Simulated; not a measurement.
# P6Sr2, a composed functional: a self-consistent calculation at fixed positions

Program: an electronic-structure code (development build), plane waves with its own PAW datasets. The cell matches entry 1531295 of the Crystallography Open Database, at 0.981 times its volume per atom.

## Input

Lengths are in Å, energies in eV and positions fractional. Keys for the starting density, mixing and convergence are left out.

```yaml
crystal:
  lattice:
    - [4.57050402, 3.62102764, 0.0]
    - [4.57050402, -3.62102764, 0.0]
    - [2.2500553, 0.0, -5.18714198]
  atoms:
    - { symbol: P, position: [0.0105, 0.0105, 0.6906] }
    - { symbol: P, position: [0.9895, 0.9895, 0.3094] }
    - { symbol: Sr, position: [0.3382, 0.3382, 0.8523] }
    - { symbol: Sr, position: [0.6618, 0.6618, 0.1477] }
    - { symbol: P, position: [0.3964, 0.8844, 0.6795] }
    - { symbol: P, position: [0.1156, 0.6036, 0.3205] }
    - { symbol: P, position: [0.6036, 0.1156, 0.3205] }
    - { symbol: P, position: [0.8844, 0.3964, 0.6795] }
kpoints:
  mp_grid: { grid: [4, 4, 4], shift: [0.0, 0.0, 0.5] }
magnetization:
  spin_polarized: false
scf:
  occupations: { method: gaussian, width: 0.0357 }
  lower_state_search: "off"
hamiltonian:
  pseudopotentials: { kind: paw }
  xc: { exchange: { rpw86: 0.38, slater: 0.62 }, correlation: lyp }
basis:
  ecutwfc: 420
```

## Result

- Free energy: -11345.0883 eV per cell, -1418.1360 eV per atom (its zero depends on the PAW datasets)
- Energy extrapolated to zero smearing: -11345.0881 eV per cell
- Valence electrons: 50
- k-points at the start of the run: 20
- Spin: not polarised

Electrons near each atom are the smooth valence density's integral over a sphere (radii in Å: P 1.39, Sr 1.40). The spheres may overlap, only waves up to 11 Å⁻¹ are summed, and the values aren't ionic charges.

| Atom | Electrons |
|---|---|
| P 1 | 4.84 |
| P 2 | 4.84 |
| Sr 3 | 8.08 |
| Sr 4 | 8.08 |
| P 5 | 4.73 |
| P 6 | 4.73 |
| P 7 | 4.73 |
| P 8 | 4.73 |

Long-wave Fourier components of the smooth valence density, as its integral over the cell times exp(-iG·r), in electrons:

| h k l | d, Å | Re | Im |
|---|---|---|---|
| 0 1 0 | 5.481 | -1.00 | 0.00 |
| 1 0 0 | 5.481 | -1.00 | 0.00 |
| 0 0 1 | 5.187 | 0.14 | 0.00 |
| 0 1 1 | 4.379 | 2.86 | 0.00 |
| 1 0 1 | 4.379 | 2.86 | 0.00 |
| 1 1 0 | 4.193 | -2.09 | 0.00 |
| 1 1 1 | 4.172 | -2.41 | 0.00 |
| 1 -1 0 | 3.621 | 6.12 | 0.00 |
| 0 1 -1 | 3.357 | -11.8 | 0.00 |
| 1 0 -1 | 3.357 | -11.8 | 0.00 |
| 1 -1 1 | 2.969 | 7.26 | 0.00 |
| 1 -1 -1 | 2.969 | 7.26 | 0.00 |
| 1 2 1 | 2.781 | 4.66 | 0.00 |
| 2 1 1 | 2.781 | 4.66 | 0.00 |

This state isn't known to be the ground state.
